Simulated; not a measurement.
# NaSnInAs2, PBE +U: a self-consistent calculation at fixed positions

Program: an electronic-structure code (development build), plane waves with its own PAW datasets. The cell is a crystal's, with a point defect. It was generated, and needn't be a real material.

## Input

Lengths are in Å, energies in eV and positions fractional. Keys for the starting density, mixing and convergence are left out.

```yaml
crystal:
  lattice:
    - [3.974951, -0.004358, -0.031888]
    - [-1.991249, 3.437624, 0.044872]
    - [-2.061915, 1.223985, 8.98688]
  atoms:
    - { symbol: Na, position: [0.065512, 0.085088, 0.011896] }
    - { symbol: Sn, position: [0.288106, 0.812707, 0.659557] }
    - { symbol: In, position: [0.825976, 0.261895, 0.380739] }
    - { symbol: As, position: [0.374063, 0.62097, 0.211678] }
    - { symbol: As, position: [0.539214, 0.465521, 0.81369] }
kpoints:
  mp_grid: { grid: [5, 5, 2], shift: [0.0, 0.5, 0.0] }
magnetization:
  spin_polarized: false
scf:
  occupations: { method: fermi_dirac }
  lower_state_search: "off"
hamiltonian:
  pseudopotentials: { kind: paw }
  xc: pbe
  hubbard:
    projectors: all-electron-ortho-atomic
    sites: [{ species: As, l: p, u_eff: 3.6 }]
basis:
  ecutwfc: 420
```

## Result

- Free energy: -22814.7975 eV per cell, -4562.9595 eV per atom (its zero depends on the PAW datasets)
- Energy extrapolated to zero smearing: -22814.7578 eV per cell
- Valence electrons: 66
- k-points at the start of the run: 26
- Spin: not polarised

Electrons near each atom are the smooth valence density's integral over a sphere (radii in Å: Na 1.40, Sn 1.40, In 1.40, As 1.40). The spheres may overlap, only waves up to 11 Å⁻¹ are summed, and the values aren't ionic charges.

| Atom | Electrons |
|---|---|
| Na 1 | 8.40 |
| Sn 2 | 12.38 |
| In 3 | 11.38 |
| As 4 | 14.04 |
| As 5 | 14.41 |

Eigenvalues of the Hubbard occupation matrices (for one spin):

- As 4 4p: 0.61 0.64 0.69
- As 5 4p: 0.60 0.70 0.72

Long-wave Fourier components of the smooth valence density, as its integral over the cell times exp(-iG·r), in electrons:

| h k l | d, Å | Re | Im |
|---|---|---|---|
| 0 0 1 | 8.960 | 1.72 | 1.35 |
| 0 0 2 | 4.480 | -15.8 | 2.26 |
| 1 -1 -1 | 3.425 | 2.58 | -6.21 |
| 1 0 0 | 3.407 | -10.2 | -9.26 |
| 0 1 0 | 3.400 | -9.76 | 1.56 |
| 0 1 1 | 3.342 | -4.79 | -0.39 |
| 1 0 -1 | 3.335 | -3.29 | 2.79 |
| 1 -1 0 | 3.318 | 0.60 | 8.55 |
| 1 -1 -2 | 3.093 | -1.12 | -10.3 |
| 1 0 1 | 3.053 | 0.84 | -10.8 |
| 0 1 -1 | 3.038 | 1.77 | -1.70 |
| 0 0 3 | 2.986 | 3.11 | -2.33 |
| 0 1 2 | 2.917 | 35.5 | -19.3 |
| 1 0 -2 | 2.903 | 38.5 | 5.13 |

This state isn't known to be the ground state.
